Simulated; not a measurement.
# Ba4Ga4H4Sn4, PBE: a self-consistent calculation at fixed positions

Program: an electronic-structure code (development build), plane waves with its own PAW datasets. The cell is disordered. It was generated, and needn't be a real material.

## Input

Lengths are in Å, energies in eV and positions fractional. Keys for the starting density, mixing and convergence are left out.

```yaml
crystal:
  lattice:
    - [6.931339, 0.040298, 0.247123]
    - [0.950334, 7.240771, 1.136309]
    - [-0.91622, -0.34961, 7.659503]
  atoms:
    - { symbol: Ba, position: [0.830761, 0.758097, 0.887625] }
    - { symbol: Ba, position: [0.833141, 0.49611, 0.377003] }
    - { symbol: Ba, position: [0.323906, 0.728736, 0.730152] }
    - { symbol: Ba, position: [0.132396, 0.035418, 0.315509] }
    - { symbol: Ga, position: [0.505467, 0.226025, 0.478308] }
    - { symbol: Ga, position: [0.681093, 0.392675, 0.748543] }
    - { symbol: Ga, position: [0.732268, 0.919182, 0.445988] }
    - { symbol: Ga, position: [0.335621, 0.289135, 0.76341] }
    - { symbol: H, position: [0.892928, 0.302456, 0.108291] }
    - { symbol: H, position: [0.507897, 0.732457, 0.278467] }
    - { symbol: H, position: [0.190086, 0.120939, 0.984466] }
    - { symbol: H, position: [0.064806, 0.733535, 0.176445] }
    - { symbol: Sn, position: [0.16201, 0.403958, 0.047214] }
    - { symbol: Sn, position: [0.002726, 0.133748, 0.740495] }
    - { symbol: Sn, position: [0.576015, 0.311705, 0.076417] }
    - { symbol: Sn, position: [0.294726, 0.559238, 0.349417] }
kpoints:
  mp_grid: { grid: [3, 3, 3], shift: [0.5, 0.0, 0.0] }
magnetization:
  spin_polarized: false
scf:
  occupations: { method: fermi_dirac }
  lower_state_search: "off"
hamiltonian:
  pseudopotentials: { kind: paw }
  xc: pbe
basis:
  ecutwfc: 420
```

## Result

- Free energy: -63089.9005 eV per cell, -3943.1188 eV per atom (its zero depends on the PAW datasets)
- Energy extrapolated to zero smearing: -63089.7605 eV per cell
- Valence electrons: 152
- k-points at the start of the run: 14
- Spin: not polarised

Electrons near each atom are the smooth valence density's integral over a sphere (radii in Å: Ba 1.40, Ga 1.40, H 0.66, Sn 1.40). The spheres may overlap, only waves up to 11 Å⁻¹ are summed, and the values aren't ionic charges.

| Atom | Electrons |
|---|---|
| Ba 1 | 7.40 |
| Ba 2 | 7.45 |
| Ba 3 | 7.42 |
| Ba 4 | 7.42 |
| Ga 5 | 12.01 |
| Ga 6 | 12.06 |
| Ga 7 | 11.79 |
| Ga 8 | 12.06 |
| H 9 | 0.61 |
| H 10 | 0.57 |
| H 11 | 0.59 |
| H 12 | 0.62 |
| Sn 13 | 12.40 |
| Sn 14 | 12.30 |
| Sn 15 | 12.27 |
| Sn 16 | 12.29 |

Long-wave Fourier components of the smooth valence density, as its integral over the cell times exp(-iG·r), in electrons:

| h k l | d, Å | Re | Im |
|---|---|---|---|
| 0 0 1 | 7.652 | -9.48 | 9.24 |
| 0 1 0 | 7.277 | -19.1 | -34.5 |
| 1 0 0 | 6.835 | -9.46 | -3.74 |
| 0 1 1 | 5.577 | -3.29 | -4.26 |
| 1 1 0 | 5.398 | 8.12 | 24.0 |
| 1 0 -1 | 5.365 | 14.2 | -8.47 |
| 0 1 -1 | 5.014 | -27.6 | -12.7 |
| 1 0 1 | 4.866 | 5.86 | -6.85 |
| 1 -1 0 | 4.649 | 18.2 | -3.46 |
| 1 1 1 | 4.414 | 8.77 | 1.13 |
| 1 1 -1 | 4.408 | -15.5 | -11.4 |
| 1 -1 -1 | 4.234 | -3.73 | -14.8 |
| 0 0 2 | 3.826 | -9.18 | 16.3 |
| 1 -1 1 | 3.756 | 10.0 | 8.72 |

This state isn't known to be the ground state.
